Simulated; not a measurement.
# Au4Cd4, PBE0: a self-consistent calculation at fixed positions

Program: an electronic-structure code (development build), plane waves with its own PAW datasets. The cell is a known structure type with other elements put in, at an estimated volume. It was generated, and needn't be a real material.

## Input

Lengths are in Å, energies in eV and positions fractional. Keys for the starting density, mixing and convergence are left out.

```yaml
crystal:
  lattice:
    - [3.858579, 0.0, 0.0]
    - [0.0, 3.858579, 0.0]
    - [0.0, 0.0, 12.178918]
  atoms:
    - { symbol: Au, position: [0.0, 0.0, 0.0] }
    - { symbol: Au, position: [0.5, 0.0, 0.5] }
    - { symbol: Au, position: [0.5, 0.5, 0.0] }
    - { symbol: Au, position: [0.0, 0.5, 0.5] }
    - { symbol: Cd, position: [0.25, 0.25, 0.153] }
    - { symbol: Cd, position: [0.25, 0.25, 0.653] }
    - { symbol: Cd, position: [0.75, 0.75, 0.347] }
    - { symbol: Cd, position: [0.75, 0.75, 0.847] }
kpoints:
  mp_grid: { grid: [3, 3, 1], shift: [0, 0, 0] }
magnetization:
  spin_polarized: false
scf:
  occupations: { method: fermi_dirac }
hamiltonian:
  pseudopotentials: { kind: paw }
  xc: pbe0
basis:
  ecutwfc: 420
```

## Result

The hybrid ran on the mesh above. Its free energy and density were then corrected to a 5×5×2 mesh, by adding the change that a PBE run showed between the two meshes.

- Free energy: -85619.2033 eV per cell, -10702.4004 eV per atom (its zero depends on the PAW datasets)
- Valence electrons: 156
- k-points at the start of the run: 3
- Spin: not polarised

Electrons near each atom are the smooth valence density's integral over a sphere (radii in Å: Au 1.40, Cd 1.40). The spheres may overlap, only waves up to 11 Å⁻¹ are summed, and the values aren't ionic charges.

| Atom | Electrons |
|---|---|
| Au 1 | 18.28 |
| Au 2 | 18.28 |
| Au 3 | 18.28 |
| Au 4 | 18.28 |
| Cd 5 | 19.09 |
| Cd 6 | 19.09 |
| Cd 7 | 19.09 |
| Cd 8 | 19.09 |

Long-wave Fourier components of the smooth valence density, as its integral over the cell times exp(-iG·r), in electrons:

| h k l | d, Å | Re | Im |
|---|---|---|---|
| 0 0 2 | 6.090 | 42.5 | 0.00 |
| 0 1 2 | 3.259 | -53.1 | 0.00 |
| 0 1 -2 | 3.259 | 53.1 | 0.00 |
| 1 0 2 | 3.259 | -53.1 | 0.00 |
| 1 0 -2 | 3.259 | 53.1 | 0.00 |
| 0 0 4 | 3.045 | 5.85 | 0.00 |
| 1 1 0 | 2.728 | -50.2 | 0.00 |
| 1 -1 0 | 2.728 | 50.2 | 0.00 |
| 1 1 1 | 2.662 | 41.6 | 0.00 |
| 1 1 -1 | 2.662 | 41.6 | 0.00 |
| 1 -1 1 | 2.662 | 41.6 | 0.00 |
| 1 -1 -1 | 2.662 | 41.6 | 0.00 |
| 1 1 2 | 2.490 | 16.0 | 0.00 |
| 1 1 -2 | 2.490 | 16.0 | 0.00 |

This state isn't known to be the ground state.
